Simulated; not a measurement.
# Mg8Yb4, r2SCAN: a self-consistent calculation at fixed positions

Program: an electronic-structure code (development build), plane waves with its own PAW datasets. The cell is a slab in vacuum. It was generated, and needn't be a real material.

## Input

Lengths are in Å, energies in eV and positions fractional. Keys for the starting density, mixing and convergence are left out.

```yaml
crystal:
  lattice:
    - [6.107868, 0.0, 0.0]
    - [-3.081113, 5.307505, 0.0]
    - [0.0, 0.0, 24.97136307]
  atoms:
    - { symbol: Mg, position: [0.760739, 0.637147, 0.34038991] }
    - { symbol: Mg, position: [0.160906, 0.828776, 0.54960086] }
    - { symbol: Mg, position: [0.42521, 0.18215, 0.3409393] }
    - { symbol: Mg, position: [0.16678, 0.330955, 0.54984494] }
    - { symbol: Mg, position: [0.881803, 0.187517, 0.34393454] }
    - { symbol: Mg, position: [0.634458, 0.830845, 0.54240593] }
    - { symbol: Yb, position: [0.30218, 0.599301, 0.65961009] }
    - { symbol: Yb, position: [0.5927, 0.364385, 0.46913466] }
    - { symbol: Yb, position: [0.334559, 0.634054, 0.4027094] }
    - { symbol: Yb, position: [0.606561, 0.276989, 0.628642] }
    - { symbol: Mg, position: [0.053867, 0.026677, 0.63409734] }
    - { symbol: Mg, position: [0.023915, 0.941655, 0.44725376] }
kpoints:
  mp_grid: { grid: [4, 4, 1], shift: [0.5, 0.0, 0.0] }
magnetization:
  spin_polarized: false
scf:
  occupations: { method: gaussian, width: 0.0576 }
  lower_state_search: standard
hamiltonian:
  pseudopotentials: { kind: paw }
  xc: r2scan
efield:
  axis: 3
  dipole_correction: true
basis:
  ecutwfc: 500
```

## Result

- Free energy: -70629.9176 eV per cell, -5885.8265 eV per atom (its zero depends on the PAW datasets)
- Energy extrapolated to zero smearing: -70629.9048 eV per cell
- Valence electrons: 176
- k-points at the start of the run: 8
- Spin: not polarised

Electrons near each atom are the smooth valence density's integral over a sphere (radii in Å: Mg 1.40, Yb 1.40). The spheres may overlap, only waves up to 11 Å⁻¹ are summed, and the values aren't ionic charges.

| Atom | Electrons |
|---|---|
| Mg 1 | 8.91 |
| Mg 2 | 8.95 |
| Mg 3 | 8.90 |
| Mg 4 | 8.97 |
| Mg 5 | 8.83 |
| Mg 6 | 8.88 |
| Yb 7 | 22.01 |
| Yb 8 | 21.99 |
| Yb 9 | 21.98 |
| Yb 10 | 21.98 |
| Mg 11 | 8.99 |
| Mg 12 | 8.88 |

Long-wave Fourier components of the smooth valence density, as its integral over the cell times exp(-iG·r), in electrons:

| h k l | d, Å | Re | Im |
|---|---|---|---|
| 0 0 1 | 24.971 | -133 | 6.97 |
| 0 0 2 | 12.486 | 37.6 | -7.11 |
| 0 0 3 | 8.324 | 38.9 | -1.26 |
| 0 0 4 | 6.243 | -51.3 | 13.1 |
| 0 1 0 | 5.308 | -25.6 | -8.49 |
| 1 -1 0 | 5.306 | 3.49 | -3.49 |
| 1 0 0 | 5.282 | -31.5 | -15.2 |
| 0 1 1 | 5.191 | 20.8 | 3.93 |
| 0 1 -1 | 5.191 | 15.1 | 8.13 |
| 1 -1 1 | 5.190 | -9.34 | -0.81 |
| 1 -1 -1 | 5.190 | -1.10 | 13.8 |
| 1 0 1 | 5.168 | 36.6 | 7.80 |
| 1 0 -1 | 5.168 | 11.5 | 12.9 |
| 0 0 5 | 4.994 | 12.0 | -19.9 |

This state isn't known to be the ground state.
